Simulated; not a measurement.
# AsBO4, a composed functional: a self-consistent calculation at fixed positions

Program: an electronic-structure code (development build), plane waves with its own PAW datasets. The cell matches entry 1010300 of the Crystallography Open Database, at 0.980 times its volume per atom.

## Input

Lengths are in Å, energies in eV and positions fractional. Keys for the starting density, mixing and convergence are left out.

```yaml
crystal:
  lattice:
    - [0.0, 4.4278, 0.0]
    - [4.4278, 0.0, 0.0]
    - [2.2139, 2.2139, -3.374981]
  atoms:
    - { symbol: As, position: [0.0, 0.0, 0.0] }
    - { symbol: B, position: [0.75, 0.25, 0.5] }
    - { symbol: O, position: [0.4, 0.3, 0.72] }
    - { symbol: O, position: [0.7, 0.12, 0.28] }
    - { symbol: O, position: [0.88, 0.98, 0.72] }
    - { symbol: O, position: [0.02, 0.6, 0.28] }
kpoints:
  mp_grid: { grid: [5, 5, 5], shift: [0.0, 0.0, 0.5] }
magnetization:
  spin_polarized: false
scf:
  occupations: { method: cold, width: 0.1579 }
  lower_state_search: "off"
hamiltonian:
  pseudopotentials: { kind: paw }
  xc:
    exchange: { pbe: { weight: 1.0, kappa: 1.003, mu: 0.1395 } }
    correlation: pbe
basis:
  ecutwfc: 420
```

## Result

- Free energy: -7214.3645 eV per cell, -1202.3941 eV per atom (its zero depends on the PAW datasets)
- Energy extrapolated to zero smearing: -7214.3645 eV per cell
- Valence electrons: 42
- k-points at the start of the run: 21
- Spin: not polarised

Electrons near each atom are the smooth valence density's integral over a sphere (radii in Å: As 1.40, B 1.15, O 0.95). The spheres may overlap, only waves up to 11 Å⁻¹ are summed, and the values aren't ionic charges.

| Atom | Electrons |
|---|---|
| As 1 | 17.38 |
| B 2 | 4.92 |
| O 3 | 5.95 |
| O 4 | 5.95 |
| O 5 | 5.95 |
| O 6 | 5.95 |

Long-wave Fourier components of the smooth valence density, as its integral over the cell times exp(-iG·r), in electrons:

| h k l | d, Å | Re | Im |
|---|---|---|---|
| 0 1 0 | 3.702 | 13.9 | -6.06 |
| 0 1 1 | 3.702 | 13.9 | 6.06 |
| 1 0 0 | 3.702 | 13.9 | 6.06 |
| 1 0 1 | 3.702 | 13.9 | -6.06 |
| 0 0 1 | 3.375 | 5.54 | 0.00 |
| 1 1 1 | 3.131 | 8.23 | 0.00 |
| 1 -1 0 | 3.131 | 8.23 | 0.00 |
| 1 1 0 | 2.295 | 8.86 | 12.0 |
| 1 1 2 | 2.295 | 8.86 | -12.0 |
| 1 -1 1 | 2.295 | 8.86 | 12.0 |
| 1 -1 -1 | 2.295 | 8.86 | -12.0 |
| 0 2 1 | 2.214 | -1.24 | 0.00 |
| 2 0 1 | 2.214 | -1.24 | 0.00 |
| 0 1 2 | 2.006 | 4.64 | 1.39 |

This state isn't known to be the ground state.
